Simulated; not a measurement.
# In2SbTe4, a composed functional: a self-consistent calculation at fixed positions

Program: an electronic-structure code (development build), plane waves with its own PAW datasets. The cell is a known structure type with other elements put in, then strained and with its atoms displaced. It was generated, and needn't be a real material.

## Input

Lengths are in Å, energies in eV and positions fractional. Keys for the starting density, mixing and convergence are left out.

```yaml
crystal:
  lattice:
    - [0.007891, 6.200951, -0.051341]
    - [6.207902, 0.007891, -0.01843]
    - [3.126324, 3.155754, -6.232614]
  atoms:
    - { symbol: In, position: [0.763608, 0.227641, 0.485576] }
    - { symbol: Sb, position: [0.022163, 0.022858, 0.98022] }
    - { symbol: Te, position: [0.384521, 0.402445, 0.692651] }
    - { symbol: Te, position: [0.545904, 0.06828, 0.259243] }
    - { symbol: Te, position: [0.940516, 0.91498, 0.710786] }
    - { symbol: Te, position: [0.132619, 0.623383, 0.265893] }
    - { symbol: In, position: [0.488265, 0.486821, 0.988952] }
kpoints:
  mp_grid: { grid: [3, 3, 3], shift: [0.0, 0.5, 0.0] }
magnetization:
  spin_polarized: false
scf:
  occupations: { method: gaussian, width: 0.0628 }
  lower_state_search: "off"
hamiltonian:
  pseudopotentials: { kind: paw }
  xc: { exchange: { rpbe: 0.15, rpw86: 0.85 }, correlation: pbe }
basis:
  ecutwfc: 420
```

## Result

- Free energy: -45908.0213 eV per cell, -6558.2888 eV per atom (its zero depends on the PAW datasets)
- Energy extrapolated to zero smearing: -45908.0172 eV per cell
- Valence electrons: 105
- k-points at the start of the run: 14
- Spin: not polarised

Electrons near each atom are the smooth valence density's integral over a sphere (radii in Å: In 1.40, Sb 1.40, Te 1.40). The spheres may overlap, only waves up to 11 Å⁻¹ are summed, and the values aren't ionic charges.

| Atom | Electrons |
|---|---|
| In 1 | 11.57 |
| Sb 2 | 13.20 |
| Te 3 | 14.21 |
| Te 4 | 14.11 |
| Te 5 | 14.21 |
| Te 6 | 14.17 |
| In 7 | 11.49 |

Long-wave Fourier components of the smooth valence density, as its integral over the cell times exp(-iG·r), in electrons:

| h k l | d, Å | Re | Im |
|---|---|---|---|
| 0 0 1 | 6.197 | 2.31 | 0.10 |
| 1 0 1 | 5.582 | -0.32 | -3.11 |
| 0 1 1 | 5.564 | 5.01 | 7.30 |
| 0 1 0 | 5.537 | 6.27 | -10.3 |
| 1 0 0 | 5.509 | 1.10 | -1.93 |
| 1 1 1 | 4.392 | 8.40 | 9.35 |
| 1 -1 0 | 4.381 | 11.4 | 0.57 |
| 1 1 2 | 3.611 | 34.9 | -34.7 |
| 1 -1 1 | 3.590 | 22.2 | 42.5 |
| 1 -1 -1 | 3.565 | 22.4 | -46.2 |
| 1 1 0 | 3.557 | 28.1 | 35.8 |
| 1 0 2 | 3.465 | -0.49 | 14.9 |
| 0 1 2 | 3.449 | -1.80 | -10.8 |
| 0 1 -1 | 3.430 | -1.73 | 7.32 |

This state isn't known to be the ground state.
